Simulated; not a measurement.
# Bi2Cl6, a composed functional: a self-consistent calculation at fixed positions

Program: an electronic-structure code (development build), plane waves with its own PAW datasets. The cell is a known structure type with other elements put in, at an estimated volume. It was generated, and needn't be a real material.

## Input

Lengths are in Å, energies in eV and positions fractional. Keys for the starting density, mixing and convergence are left out.

```yaml
crystal:
  lattice:
    - [7.621929, 0.0, 0.0]
    - [-3.810964, 6.600786, 0.0]
    - [0.0, 0.0, 4.376929]
  atoms:
    - { symbol: Bi, position: [0.3333, 0.6667, 0.25] }
    - { symbol: Bi, position: [0.6666, 0.3333, 0.75] }
    - { symbol: Cl, position: [0.375, 0.292, 0.25] }
    - { symbol: Cl, position: [0.083, 0.375, 0.75] }
    - { symbol: Cl, position: [0.708, 0.083, 0.25] }
    - { symbol: Cl, position: [0.625, 0.708, 0.75] }
    - { symbol: Cl, position: [0.917, 0.625, 0.25] }
    - { symbol: Cl, position: [0.292, 0.917, 0.75] }
kpoints:
  mp_grid: { grid: [3, 3, 4], shift: [0.0, 0.0, 0.5] }
magnetization:
  spin_polarized: false
scf:
  occupations: { method: cold, width: 0.1454 }
  lower_state_search: "off"
hamiltonian:
  pseudopotentials: { kind: paw }
  xc: { exchange: { pbe: 0.11, b88: 0.89 }, correlation: pbesol }
basis:
  ecutwfc: 420
```

## Result

- Free energy: -31427.2154 eV per cell, -3928.4019 eV per atom (its zero depends on the PAW datasets)
- Energy extrapolated to zero smearing: -31427.2154 eV per cell
- Valence electrons: 72
- k-points at the start of the run: 10
- Spin: not polarised

Electrons near each atom are the smooth valence density's integral over a sphere (radii in Å: Bi 1.40, Cl 1.28). The spheres may overlap, only waves up to 11 Å⁻¹ are summed, and the values aren't ionic charges.

| Atom | Electrons |
|---|---|
| Bi 1 | 12.35 |
| Bi 2 | 12.35 |
| Cl 3 | 6.13 |
| Cl 4 | 6.13 |
| Cl 5 | 6.13 |
| Cl 6 | 6.13 |
| Cl 7 | 6.13 |
| Cl 8 | 6.13 |

Long-wave Fourier components of the smooth valence density, as the integral over the cell of the density times exp(-iG·r), in electrons:

| h k l | d, Å | Re | Im |
|---|---|---|---|
| 0 1 0 | 6.601 | -13.7 | 0.00 |
| 1 0 0 | 6.601 | -13.7 | 0.00 |
| 1 -1 0 | 6.601 | -13.7 | 0.00 |
| 1 1 0 | 3.811 | 8.06 | 0.01 |
| 1 -2 0 | 3.811 | 8.06 | 0.01 |
| 2 -1 0 | 3.811 | 8.06 | 0.01 |
| 0 1 1 | 3.648 | 9.26 | 0.00 |
| 0 1 -1 | 3.648 | -9.26 | 0.00 |
| 1 0 1 | 3.648 | -9.26 | -0.01 |
| 1 0 -1 | 3.648 | 9.26 | 0.01 |
| 1 -1 1 | 3.648 | 9.26 | 0.01 |
| 1 -1 -1 | 3.648 | -9.26 | -0.01 |
| 0 2 0 | 3.300 | -11.2 | 0.00 |
| 2 0 0 | 3.300 | -11.2 | -0.01 |

This state isn't known to be the ground state.
